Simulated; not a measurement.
# F6Na2Ni2H, r2SCAN: a self-consistent calculation at fixed positions

Program: an electronic-structure code (development build), plane waves with its own PAW datasets. The cell is a crystal's, with a point defect. It was generated, and needn't be a real material.

## Input

Lengths are in Å, energies in eV and positions fractional. Keys for the starting density, mixing and convergence are left out.

```yaml
crystal:
  lattice:
    - [3.214373, -0.139183, 0.107815]
    - [1.838493, -5.224204, 0.172338]
    - [-0.263704, 0.174301, -7.579872]
  atoms:
    - { symbol: F, position: [0.926213, 0.146897, 0.770159] }
    - { symbol: F, position: [0.074382, 0.877854, 0.223595] }
    - { symbol: F, position: [0.612923, 0.751748, 0.928753] }
    - { symbol: F, position: [0.35668, 0.249151, 0.437883] }
    - { symbol: F, position: [0.422764, 0.24841, 0.062826] }
    - { symbol: F, position: [0.623791, 0.733099, 0.570442] }
    - { symbol: Na, position: [0.292844, 0.495515, 0.74747] }
    - { symbol: Na, position: [0.756475, 0.522416, 0.246064] }
    - { symbol: Ni, position: [0.000829, 0.977655, 0.996359] }
    - { symbol: Ni, position: [0.972358, 0.01238, 0.469926] }
    - { symbol: H, position: [0.469779, 0.915357, 0.695192] }
kpoints:
  mp_grid: { grid: [6, 4, 3], shift: [0.5, 0.0, 0.0] }
magnetization:
  spin_polarized: false
scf:
  occupations: { method: fermi_dirac }
  lower_state_search: "off"
hamiltonian:
  pseudopotentials: { kind: paw }
  xc: r2scan
basis:
  ecutwfc: 500
```

## Result

- Free energy: -19543.9378 eV per cell, -1776.7216 eV per atom (its zero depends on the PAW datasets)
- Energy extrapolated to zero smearing: -19543.7984 eV per cell
- Valence electrons: 97
- k-points at the start of the run: 36
- Spin: not polarised

Electrons near each atom are the smooth valence density's integral over a sphere (radii in Å: F 0.96, Na 1.40, Ni 1.38, H 0.66). The spheres may overlap, only waves up to 11 Å⁻¹ are summed, and the values aren't ionic charges.

| Atom | Electrons |
|---|---|
| F 1 | 6.70 |
| F 2 | 6.78 |
| F 3 | 6.73 |
| F 4 | 6.73 |
| F 5 | 6.71 |
| F 6 | 6.69 |
| Na 7 | 8.29 |
| Na 8 | 8.22 |
| Ni 9 | 17.93 |
| Ni 10 | 17.47 |
| H 11 | 0.44 |

Long-wave Fourier components of the smooth valence density, as the integral over the cell of the density times exp(-iG·r), in electrons:

| h k l | d, Å | Re | Im |
|---|---|---|---|
| 0 0 1 | 7.562 | 2.11 | -1.39 |
| 0 1 0 | 5.136 | 25.0 | 1.33 |
| 0 1 -1 | 4.333 | 1.99 | 6.54 |
| 0 1 1 | 4.169 | 1.45 | 0.26 |
| 0 0 2 | 3.781 | 18.3 | 4.75 |
| 1 1 0 | 3.132 | 23.6 | 1.87 |
| 0 1 -2 | 3.107 | 29.4 | -6.34 |
| 0 1 2 | 2.986 | 34.3 | 5.58 |
| 1 0 0 | 2.983 | 18.4 | 2.87 |
| 1 1 -1 | 2.975 | 4.73 | 2.14 |
| 1 0 -1 | 2.822 | -2.56 | 3.96 |
| 1 1 1 | 2.818 | 1.08 | 1.38 |
| 1 0 1 | 2.730 | 3.21 | -5.41 |
| 0 2 0 | 2.568 | 15.7 | -0.39 |

This state isn't known to be the ground state. Spin polarisation was switched off, and a magnetic state may lie much lower.
